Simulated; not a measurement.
# SbAg2S4Ba, PBE with spin-orbit coupling: a self-consistent calculation at fixed positions

Program: an electronic-structure code (development build), plane waves with its own PAW datasets. The cell is a known structure type with other elements put in, then strained and with its atoms displaced. It was generated, and needn't be a real material.

## Input

Lengths are in Å, energies in eV and positions fractional. Keys for the starting density, mixing and convergence are left out.

```yaml
crystal:
  lattice:
    - [-3.60361, 3.587147, 4.146733]
    - [3.539807, -3.594207, 4.098406]
    - [3.49357, 3.484166, -4.152747]
  atoms:
    - { symbol: Sb, position: [0.496603, 0.496653, 0.006683] }
    - { symbol: Ag, position: [0.762989, 0.264106, 0.504844] }
    - { symbol: Ag, position: [0.257315, 0.757483, 0.514718] }
    - { symbol: S, position: [0.538933, 0.55122, 0.379932] }
    - { symbol: S, position: [0.456993, 0.832046, 0.996788] }
    - { symbol: S, position: [0.16836, 0.141227, 0.626549] }
    - { symbol: S, position: [0.846767, 0.453362, 0.978469] }
    - { symbol: Ba, position: [0.000297, 0.981665, 0.984207] }
kpoints:
  mp_grid: { grid: [4, 4, 4], shift: [0.0, 0.0, 0.0] }
magnetization:
  noncollinear: true
  spin_orbit: true
scf:
  occupations: { method: fermi_dirac }
hamiltonian:
  pseudopotentials: { kind: paw_fr }
  xc: pbe
basis:
  ecutwfc: 420
```

## Result

- Free energy: -31238.4261 eV per cell, -3904.8033 eV per atom (its zero depends on the PAW datasets)
- Energy extrapolated to zero smearing: -31238.3730 eV per cell
- Valence electrons: 87
- k-points at the start of the run: 36
- Spin: spinor wavefunctions, with every site's spin moment under 0.01 μB

Electrons near each atom are the smooth valence density's integral over a sphere (radii in Å: Sb 1.40, Ag 1.40, S 1.32, Ba 1.40). The spheres may overlap, only waves up to 11 Å⁻¹ are summed, and the values aren't ionic charges.

| Atom | Electrons |
|---|---|
| Sb 1 | 13.62 |
| Ag 2 | 17.93 |
| Ag 3 | 17.96 |
| S 4 | 5.51 |
| S 5 | 5.43 |
| S 6 | 5.46 |
| S 7 | 5.33 |
| Ba 8 | 7.31 |

Long-wave Fourier components of the smooth valence density, as its integral over the cell times exp(-iG·r), in electrons:

| h k l | d, Å | Re | Im |
|---|---|---|---|
| 1 0 -1 | 5.391 | -10.5 | -1.87 |
| 0 1 -1 | 5.372 | -8.51 | -1.07 |
| 1 0 0 | 5.361 | -8.99 | -0.64 |
| 0 1 0 | 5.309 | -9.91 | 1.12 |
| 1 -1 0 | 5.064 | -12.0 | -0.93 |
| 0 0 1 | 4.909 | -11.6 | 2.95 |
| 1 1 -1 | 4.122 | -19.2 | 3.13 |
| 1 -1 1 | 3.534 | 33.4 | -1.93 |
| 1 -1 -1 | 3.515 | 31.5 | 2.13 |
| 2 0 -1 | 3.212 | 39.6 | 8.64 |
| 0 2 -1 | 3.182 | 38.1 | 8.40 |
| 1 1 -2 | 3.176 | 37.9 | -8.15 |
| 1 1 0 | 3.138 | 38.3 | -12.3 |
| 2 -1 0 | 2.987 | -5.05 | -6.57 |

This state isn't known to be the ground state.
